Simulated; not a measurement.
# Tb8Si4, PBE: a self-consistent calculation at fixed positions

Program: an electronic-structure code (development build), plane waves with its own PAW datasets. The cell is a known structure type with other elements put in, then strained and with its atoms displaced. It was generated, and needn't be a real material.

## Input

Lengths are in Å, energies in eV and positions fractional. Keys for the starting density, mixing and convergence are left out.

```yaml
crystal:
  lattice:
    - [7.520403, -0.044413, 0.052721]
    - [-0.02866, 4.871486, 0.042784]
    - [0.063263, 0.079558, 8.94582]
  atoms:
    - { symbol: Tb, position: [0.020027, 0.289373, 0.70443] }
    - { symbol: Tb, position: [0.448216, 0.772376, 0.190139] }
    - { symbol: Tb, position: [0.490103, 0.217377, 0.817795] }
    - { symbol: Tb, position: [0.978975, 0.774048, 0.318938] }
    - { symbol: Si, position: [0.215296, 0.161427, 0.418114] }
    - { symbol: Si, position: [0.27332, 0.736007, 0.934884] }
    - { symbol: Si, position: [0.711023, 0.193288, 0.097895] }
    - { symbol: Si, position: [0.728152, 0.731656, 0.594457] }
    - { symbol: Tb, position: [0.149246, 0.262591, 0.058772] }
    - { symbol: Tb, position: [0.357128, 0.784638, 0.573173] }
    - { symbol: Tb, position: [0.646303, 0.335593, 0.433532] }
    - { symbol: Tb, position: [0.839626, 0.712348, 0.955851] }
kpoints:
  mp_grid: { grid: [3, 4, 2], shift: [0.5, 0.5, 0.0] }
magnetization:
  spin_polarized: false
scf:
  occupations: { method: fermi_dirac }
  lower_state_search: "off"
hamiltonian:
  pseudopotentials: { kind: paw }
  xc: pbe
basis:
  ecutwfc: 420
```

## Result

- Free energy: -82056.8603 eV per cell, -6838.0717 eV per atom (its zero depends on the PAW datasets)
- Energy extrapolated to zero smearing: -82053.7059 eV per cell
- Valence electrons: 168
- k-points at the start of the run: 12
- Spin: not polarised

Electrons near each atom are the smooth valence density's integral over a sphere (radii in Å: Tb 1.40, Si 1.40). The spheres may overlap, only waves up to 11 Å⁻¹ are summed, and the values aren't ionic charges.

| Atom | Electrons |
|---|---|
| Tb 1 | 16.83 |
| Tb 2 | 16.93 |
| Tb 3 | 16.86 |
| Tb 4 | 16.88 |
| Si 5 | 3.31 |
| Si 6 | 3.35 |
| Si 7 | 3.20 |
| Si 8 | 3.31 |
| Tb 9 | 16.98 |
| Tb 10 | 17.04 |
| Tb 11 | 16.99 |
| Tb 12 | 16.91 |

Long-wave Fourier components of the smooth valence density, as its integral over the cell times exp(-iG·r), in electrons:

| h k l | d, Å | Re | Im |
|---|---|---|---|
| 0 0 1 | 8.944 | 3.01 | -0.71 |
| 1 0 0 | 7.519 | -2.24 | -5.61 |
| 1 0 1 | 5.796 | 12.6 | -3.88 |
| 1 0 -1 | 5.716 | 8.35 | -0.84 |
| 0 1 0 | 4.871 | -3.69 | 2.45 |
| 0 0 2 | 4.472 | 4.66 | 0.59 |
| 0 1 1 | 4.310 | 29.4 | -5.81 |
| 0 1 -1 | 4.246 | -26.6 | -1.75 |
| 1 -1 0 | 4.111 | -3.61 | -8.73 |
| 1 1 0 | 4.066 | -8.22 | -12.6 |
| 1 0 2 | 3.868 | -28.6 | 7.07 |
| 1 0 -2 | 3.820 | 27.4 | 4.04 |
| 2 0 0 | 3.760 | 26.8 | 7.78 |
| 1 -1 -1 | 3.745 | 26.9 | 11.9 |

This state isn't known to be the ground state.
